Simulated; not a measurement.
# Sb2TeSe2, PBE: a self-consistent calculation at fixed positions

Program: an electronic-structure code (development build), plane waves with its own PAW datasets. The cell is strained, with displaced atoms. It was generated, and needn't be a real material.

## Input

Lengths are in Å, energies in eV and positions fractional. Keys for the starting density, mixing and convergence are left out.

```yaml
crystal:
  lattice:
    - [2.073933, 3.367235, -0.049793]
    - [-2.037811, 3.34638, -0.060408]
    - [0.013339, -2.389997, 9.371937]
  atoms:
    - { symbol: Sb, position: [0.388813, 0.406528, 0.156305] }
    - { symbol: Sb, position: [0.564135, 0.657522, 0.798629] }
    - { symbol: Te, position: [0.180716, 0.188285, 0.640447] }
    - { symbol: Se, position: [0.845291, 0.743824, 0.346656] }
    - { symbol: Se, position: [0.00518, 0.984729, 0.00567] }
kpoints:
  mp_grid: { grid: [5, 5, 2], shift: [0.0, 0.0, 0.0] }
magnetization:
  spin_polarized: false
scf:
  occupations: { method: fermi_dirac }
  lower_state_search: "off"
hamiltonian:
  pseudopotentials: { kind: paw }
  xc: pbe
basis:
  ecutwfc: 420
```

## Result

- Free energy: -30886.5809 eV per cell, -6177.3162 eV per atom (its zero depends on the PAW datasets)
- Energy extrapolated to zero smearing: -30886.5703 eV per cell
- Valence electrons: 78
- k-points at the start of the run: 26
- Spin: not polarised

Electrons near each atom are the smooth valence density's integral over a sphere (radii in Å: Sb 1.40, Te 1.40, Se 1.40). The spheres may overlap, only waves up to 11 Å⁻¹ are summed, and the values aren't ionic charges.

| Atom | Electrons |
|---|---|
| Sb 1 | 13.02 |
| Sb 2 | 13.20 |
| Te 3 | 14.22 |
| Se 4 | 14.88 |
| Se 5 | 15.15 |

Long-wave Fourier components of the smooth valence density, as the integral over the cell of the density times exp(-iG·r), in electrons:

| h k l | d, Å | Re | Im |
|---|---|---|---|
| 0 0 1 | 9.331 | 8.96 | 0.12 |
| 0 0 2 | 4.666 | -7.69 | -4.51 |
| 1 0 0 | 3.490 | 6.35 | -2.58 |
| 0 1 0 | 3.453 | 1.71 | 5.94 |
| 1 0 -1 | 3.426 | -8.12 | 2.61 |
| 0 1 -1 | 3.403 | -1.54 | -4.56 |
| 1 1 -1 | 3.344 | -3.91 | 2.52 |
| 1 1 0 | 3.239 | -0.79 | -0.80 |
| 1 0 1 | 3.131 | 4.69 | -6.82 |
| 0 0 3 | 3.110 | 14.3 | -6.70 |
| 0 1 1 | 3.096 | 7.93 | 4.19 |
| 1 1 -2 | 3.065 | 12.5 | 8.52 |
| 1 0 -2 | 2.998 | 41.2 | -5.19 |
| 0 1 -2 | 2.991 | 44.4 | -4.51 |

This state isn't known to be the ground state.
